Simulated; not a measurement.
# Ca3V2O8, PBE: a self-consistent calculation at fixed positions

Program: an electronic-structure code (development build), plane waves with its own PAW datasets. The cell is strained, with displaced atoms. It was generated, and needn't be a real material.

## Input

Lengths are in Å, energies in eV and positions fractional. Keys for the starting density, mixing and convergence are left out.

```yaml
crystal:
  lattice:
    - [4.93823683, 2.83442299, -0.17136925]
    - [4.93433292, -2.82747317, -0.07230472]
    - [3.43013053, 0.11724375, -6.48192141]
  atoms:
    - { symbol: Ca, position: [0.00935722, 0.0010534, 0.98864891] }
    - { symbol: Ca, position: [0.7947713, 0.80266469, 0.60434214] }
    - { symbol: Ca, position: [0.18822727, 0.20723531, 0.40073615] }
    - { symbol: V, position: [0.59758415, 0.58917977, 0.21824602] }
    - { symbol: V, position: [0.40943427, 0.3996567, 0.7843942] }
    - { symbol: O, position: [0.74201413, 0.73810382, 0.28875423] }
    - { symbol: O, position: [0.26260811, 0.25869269, 0.7124343] }
    - { symbol: O, position: [0.66784031, 0.67500187, 0.96254186] }
    - { symbol: O, position: [0.32270862, 0.32067995, 0.03885389] }
    - { symbol: O, position: [0.78502816, 0.24544008, 0.70616612] }
    - { symbol: O, position: [0.75179211, 0.20874722, 0.305382] }
    - { symbol: O, position: [0.21022443, 0.74644115, 0.30611533] }
    - { symbol: O, position: [0.25344647, 0.78747423, 0.69561017] }
kpoints:
  mp_grid: { grid: [4, 4, 3], shift: [0.0, 0.0, 0.5] }
magnetization:
  spin_polarized: false
scf:
  occupations: { method: fermi_dirac, width: 0.0289 }
  lower_state_search: "off"
hamiltonian:
  pseudopotentials: { kind: paw }
  xc: pbe
basis:
  ecutwfc: 420
```

## Result

- Free energy: -15831.1447 eV per cell, -1217.7804 eV per atom (its zero depends on the PAW datasets)
- Energy extrapolated to zero smearing: -15831.1447 eV per cell
- Valence electrons: 104
- k-points at the start of the run: 26
- Spin: not polarised

Electrons near each atom are the smooth valence density's integral over a sphere (radii in Å: Ca 1.40, V 1.40, O 0.95). The spheres may overlap, only waves up to 11 Å⁻¹ are summed, and the values aren't ionic charges.

| Atom | Electrons |
|---|---|
| Ca 1 | 8.42 |
| Ca 2 | 8.40 |
| Ca 3 | 8.39 |
| V 4 | 14.33 |
| V 5 | 14.52 |
| O 6 | 5.67 |
| O 7 | 5.70 |
| O 8 | 5.75 |
| O 9 | 5.76 |
| O 10 | 5.69 |
| O 11 | 5.64 |
| O 12 | 5.64 |
| O 13 | 5.64 |

Long-wave Fourier components of the smooth valence density, as its integral over the cell times exp(-iG·r), in electrons:

| h k l | d, Å | Re | Im |
|---|---|---|---|
| 0 0 1 | 6.392 | 0.59 | 0.87 |
| 1 1 1 | 4.831 | -10.2 | -0.18 |
| 0 1 0 | 4.764 | -8.06 | -0.79 |
| 1 0 0 | 4.696 | -8.12 | 0.08 |
| 1 0 1 | 4.468 | 5.80 | -0.90 |
| 0 1 1 | 4.356 | 6.39 | 0.99 |
| 1 1 0 | 4.306 | 7.11 | -0.48 |
| 1 1 2 | 3.521 | -12.7 | 0.77 |
| 0 1 -1 | 3.443 | -15.1 | -1.76 |
| 1 0 -1 | 3.341 | -15.3 | 0.23 |
| 0 0 2 | 3.196 | -21.3 | 1.63 |
| 1 0 2 | 3.104 | 20.1 | -0.05 |
| 0 1 2 | 3.011 | 20.5 | 0.59 |
| 1 1 -1 | 2.962 | 19.2 | -0.68 |

This state isn't known to be the ground state.
